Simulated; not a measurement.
# Hg4Ag4Br4S4, a composed functional: a self-consistent calculation at fixed positions

Program: an electronic-structure code (development build), plane waves with its own PAW datasets. The cell is a slab in vacuum. It was generated, and needn't be a real material.

## Input

Lengths are in Å, energies in eV and positions fractional. Keys for the starting density, mixing and convergence are left out.

```yaml
crystal:
  lattice:
    - [8.627392, 0.0, 0.0]
    - [4.031999, 8.712982, 0.0]
    - [0.0, 0.0, 19.42210006]
  atoms:
    - { symbol: Hg, position: [0.717146, 0.011966, 0.56123798] }
    - { symbol: Hg, position: [0.259559, 0.025671, 0.56056005] }
    - { symbol: Hg, position: [0.822713, 0.330056, 0.55828748] }
    - { symbol: Hg, position: [0.123961, 0.732245, 0.56235423] }
    - { symbol: Ag, position: [0.57145, 0.278989, 0.43764577] }
    - { symbol: Ag, position: [0.426666, 0.715365, 0.44689386] }
    - { symbol: Ag, position: [0.87706, 0.724175, 0.43915275] }
    - { symbol: Ag, position: [0.134865, 0.271676, 0.44919315] }
    - { symbol: Br, position: [0.749834, 0.509661, 0.45580548] }
    - { symbol: Br, position: [0.238038, 0.51267, 0.43780941] }
    - { symbol: Br, position: [0.517052, 0.995792, 0.4537074] }
    - { symbol: Br, position: [0.978725, 0.010439, 0.45142064] }
    - { symbol: S, position: [0.597728, 0.275981, 0.55750268] }
    - { symbol: S, position: [0.372086, 0.759725, 0.55925094] }
    - { symbol: S, position: [0.834566, 0.761329, 0.5603196] }
    - { symbol: S, position: [0.140791, 0.263919, 0.55674126] }
kpoints:
  mp_grid: { grid: [3, 2, 1], shift: [0.5, 0.5, 0.0] }
magnetization:
  spin_polarized: false
scf:
  occupations: { method: fermi_dirac }
  lower_state_search: "off"
hamiltonian:
  pseudopotentials: { kind: paw }
  xc: { exchange: r2scan, correlation: pbe }
efield:
  axis: 3
  dipole_correction: true
  amplitude: 0.2
basis:
  ecutwfc: 500
```

## Result

- Free energy: -100510.8431 eV per cell, -6281.9277 eV per atom (its zero depends on the PAW datasets)
- Energy extrapolated to zero smearing: -100510.8431 eV per cell
- Valence electrons: 208
- k-points at the start of the run: 3
- Spin: not polarised

Electrons near each atom are the smooth valence density's integral over a sphere (radii in Å: Hg 1.40, Ag 1.40, Br 1.40, S 1.32). The spheres may overlap, only waves up to 11 Å⁻¹ are summed, and the values aren't ionic charges.

| Atom | Electrons |
|---|---|
| Hg 1 | 18.87 |
| Hg 2 | 18.96 |
| Hg 3 | 18.75 |
| Hg 4 | 18.70 |
| Ag 5 | 17.98 |
| Ag 6 | 18.08 |
| Ag 7 | 17.97 |
| Ag 8 | 18.22 |
| Br 9 | 6.24 |
| Br 10 | 6.12 |
| Br 11 | 6.16 |
| Br 12 | 6.10 |
| S 13 | 5.69 |
| S 14 | 5.69 |
| S 15 | 5.64 |
| S 16 | 5.99 |

Long-wave Fourier components of the smooth valence density, as the integral over the cell of the density times exp(-iG·r), in electrons:

| h k l | d, Å | Re | Im |
|---|---|---|---|
| 0 0 1 | 19.422 | -192 | 2.99 |
| 0 0 2 | 9.711 | 147 | -4.52 |
| 0 1 0 | 8.713 | 13.0 | -1.67 |
| 0 1 1 | 7.950 | -11.4 | 15.9 |
| 0 1 -1 | 7.950 | -12.4 | -12.3 |
| 1 0 0 | 7.830 | 7.43 | 3.31 |
| 1 1 0 | 7.631 | 6.32 | 1.82 |
| 1 0 1 | 7.262 | -7.10 | 4.87 |
| 1 0 -1 | 7.262 | -6.53 | -10.8 |
| 1 1 1 | 7.103 | -3.19 | 6.52 |
| 1 1 -1 | 7.103 | -8.03 | -8.08 |
| 0 1 2 | 6.485 | 7.86 | -27.3 |
| 0 1 -2 | 6.485 | 9.89 | 23.1 |
| 0 0 3 | 6.474 | -85.3 | 3.77 |

This state isn't known to be the ground state.
